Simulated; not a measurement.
# O6Cu3LuBa2, BLYP with spin-orbit coupling: a self-consistent calculation at fixed positions

Program: an electronic-structure code (development build), plane waves with its own PAW datasets. The cell is strained, with displaced atoms. It was generated, and needn't be a real material.

## Input

Lengths are in Å, energies in eV and positions fractional. Keys for the starting density, mixing and convergence are left out.

```yaml
crystal:
  lattice:
    - [3.882186, -0.007743, 0.01481]
    - [-0.007743, 3.775401, 0.045611]
    - [0.04567, 0.140651, 11.603312]
  atoms:
    - { symbol: O, position: [0.972736, 0.95808, 0.161242] }
    - { symbol: O, position: [0.005789, 0.017313, 0.856875] }
    - { symbol: Cu, position: [0.988579, 0.023449, 0.379526] }
    - { symbol: Cu, position: [0.026164, 0.003242, 0.639984] }
    - { symbol: Lu, position: [0.494032, 0.474107, 0.498199] }
    - { symbol: Ba, position: [0.515745, 0.475818, 0.195227] }
    - { symbol: Ba, position: [0.450746, 0.47595, 0.804675] }
    - { symbol: Cu, position: [0.997986, 0.002244, 0.990079] }
    - { symbol: O, position: [0.998586, 0.474605, 0.372955] }
    - { symbol: O, position: [0.47797, 0.019688, 0.385001] }
    - { symbol: O, position: [0.016632, 0.520071, 0.621924] }
    - { symbol: O, position: [0.488696, 0.007996, 0.614802] }
kpoints:
  mp_grid: { grid: [5, 5, 2], shift: [0.5, 0.5, 0.0] }
magnetization:
  noncollinear: true
  spin_orbit: true
scf:
  occupations: { method: fermi_dirac }
hamiltonian:
  pseudopotentials: { kind: paw_fr }
  xc: blyp
basis:
  ecutwfc: 420
```

## Result

- Free energy: -50045.6136 eV per cell, -4170.4678 eV per atom (its zero depends on the PAW datasets)
- Energy extrapolated to zero smearing: -50045.5586 eV per cell
- Valence electrons: 138
- k-points at the start of the run: 26
- Spin: spinor wavefunctions, with every site's spin moment under 0.01 μB

Electrons near each atom are the smooth valence density's integral over a sphere (radii in Å: O 0.95, Cu 1.40, Lu 1.40, Ba 1.40). The spheres may overlap, only waves up to 11 Å⁻¹ are summed, and the values aren't ionic charges.

| Atom | Electrons |
|---|---|
| O 1 | 5.62 |
| O 2 | 5.91 |
| Cu 3 | 19.65 |
| Cu 4 | 19.47 |
| Lu 5 | 23.06 |
| Ba 6 | 7.44 |
| Ba 7 | 7.46 |
| Cu 8 | 19.87 |
| O 9 | 5.80 |
| O 10 | 5.76 |
| O 11 | 5.74 |
| O 12 | 5.77 |

Long-wave Fourier components of the smooth valence density, as its integral over the cell times exp(-iG·r), in electrons:

| h k l | d, Å | Re | Im |
|---|---|---|---|
| 0 0 1 | 11.601 | -35.2 | 1.86 |
| 0 0 2 | 5.800 | 23.6 | 3.27 |
| 1 0 0 | 3.882 | 28.5 | -3.91 |
| 0 0 3 | 3.867 | 14.7 | -0.13 |
| 0 1 0 | 3.775 | 28.6 | -7.75 |
| 1 0 1 | 3.690 | 22.3 | 5.02 |
| 1 0 -1 | 3.673 | 11.1 | 0.75 |
| 0 1 1 | 3.615 | 14.3 | 7.86 |
| 0 1 -1 | 3.564 | 16.3 | 2.82 |
| 1 0 2 | 3.238 | -5.06 | 2.62 |
| 1 0 -2 | 3.215 | -1.49 | -2.21 |
| 0 1 2 | 3.199 | 4.55 | -0.78 |
| 0 1 -2 | 3.129 | -6.02 | -4.71 |
| 0 0 4 | 2.900 | -19.5 | 12.2 |

This state isn't known to be the ground state.
